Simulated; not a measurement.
# Cd6P2Cl6, PBEsol: a self-consistent calculation at fixed positions

Program: an electronic-structure code (development build), plane waves with its own PAW datasets. The cell is a slab in vacuum. It was generated, and needn't be a real material.

## Input

Lengths are in Å, energies in eV and positions fractional. Keys for the starting density, mixing and convergence are left out.

```yaml
crystal:
  lattice:
    - [7.947843, 0.0, 0.0]
    - [-0.026791, 6.922865, 0.0]
    - [0.0, 0.0, 22.89051056]
  atoms:
    - { symbol: Cd, position: [0.36501, 0.473361, 0.58205538] }
    - { symbol: Cd, position: [0.627437, 0.993517, 0.42780843] }
    - { symbol: Cd, position: [0.880429, 0.958885, 0.57817012] }
    - { symbol: Cd, position: [0.134446, 0.00643, 0.42381208] }
    - { symbol: Cd, position: [0.393228, 0.479899, 0.39204441] }
    - { symbol: Cd, position: [0.860026, 0.479445, 0.47562391] }
    - { symbol: P, position: [0.404707, 0.885371, 0.37133292] }
    - { symbol: P, position: [0.884753, 0.141593, 0.48094427] }
    - { symbol: Cl, position: [0.640112, 0.303611, 0.62609365] }
    - { symbol: Cl, position: [0.355723, 0.322548, 0.48888524] }
    - { symbol: Cl, position: [0.121112, 0.278792, 0.62866709] }
    - { symbol: Cl, position: [0.146888, 0.64586, 0.54115438] }
    - { symbol: Cl, position: [0.892533, 0.659173, 0.39286696] }
    - { symbol: Cl, position: [0.627478, 0.67098, 0.53090631] }
kpoints:
  mp_grid: { grid: [3, 3, 1], shift: [0.0, 0.5, 0.0] }
magnetization:
  spin_polarized: false
scf:
  occupations: { method: fermi_dirac }
  lower_state_search: "off"
hamiltonian:
  pseudopotentials: { kind: paw }
  xc: pbesol
efield:
  axis: 3
  dipole_correction: true
basis:
  ecutwfc: 420
```

## Result

- Free energy: -56952.9246 eV per cell, -4068.0660 eV per atom (its zero depends on the PAW datasets)
- Energy extrapolated to zero smearing: -56952.8970 eV per cell
- Valence electrons: 172
- k-points at the start of the run: 5
- Spin: not polarised

Electrons near each atom are the smooth valence density's integral over a sphere (radii in Å: Cd 1.40, P 1.39, Cl 1.28). The spheres may overlap, only waves up to 11 Å⁻¹ are summed, and the values aren't ionic charges.

| Atom | Electrons |
|---|---|
| Cd 1 | 18.76 |
| Cd 2 | 18.77 |
| Cd 3 | 18.42 |
| Cd 4 | 18.63 |
| Cd 5 | 18.53 |
| Cd 6 | 18.85 |
| P 7 | 4.30 |
| P 8 | 4.50 |
| Cl 9 | 6.09 |
| Cl 10 | 6.24 |
| Cl 11 | 6.12 |
| Cl 12 | 6.23 |
| Cl 13 | 6.23 |
| Cl 14 | 6.15 |

Long-wave Fourier components of the smooth valence density, as the integral over the cell of the density times exp(-iG·r), in electrons:

| h k l | d, Å | Re | Im |
|---|---|---|---|
| 0 0 1 | 22.890 | -149 | -9.96 |
| 0 0 2 | 11.445 | 90.1 | 17.0 |
| 1 0 0 | 7.948 | -1.35 | 0.35 |
| 0 0 3 | 7.630 | -21.6 | -19.3 |
| 1 0 1 | 7.508 | -5.24 | 4.41 |
| 1 0 -1 | 7.508 | 2.44 | -10.6 |
| 0 1 0 | 6.923 | -10.2 | -5.61 |
| 0 1 1 | 6.626 | 17.2 | -3.30 |
| 0 1 -1 | 6.626 | 0.07 | 10.7 |
| 1 0 2 | 6.528 | 12.4 | -0.62 |
| 1 0 -2 | 6.528 | 3.42 | 20.1 |
| 0 1 2 | 5.923 | -15.0 | 13.2 |
| 0 1 -2 | 5.923 | 4.00 | -12.4 |
| 0 0 4 | 5.723 | -31.1 | 16.5 |

This state isn't known to be the ground state.
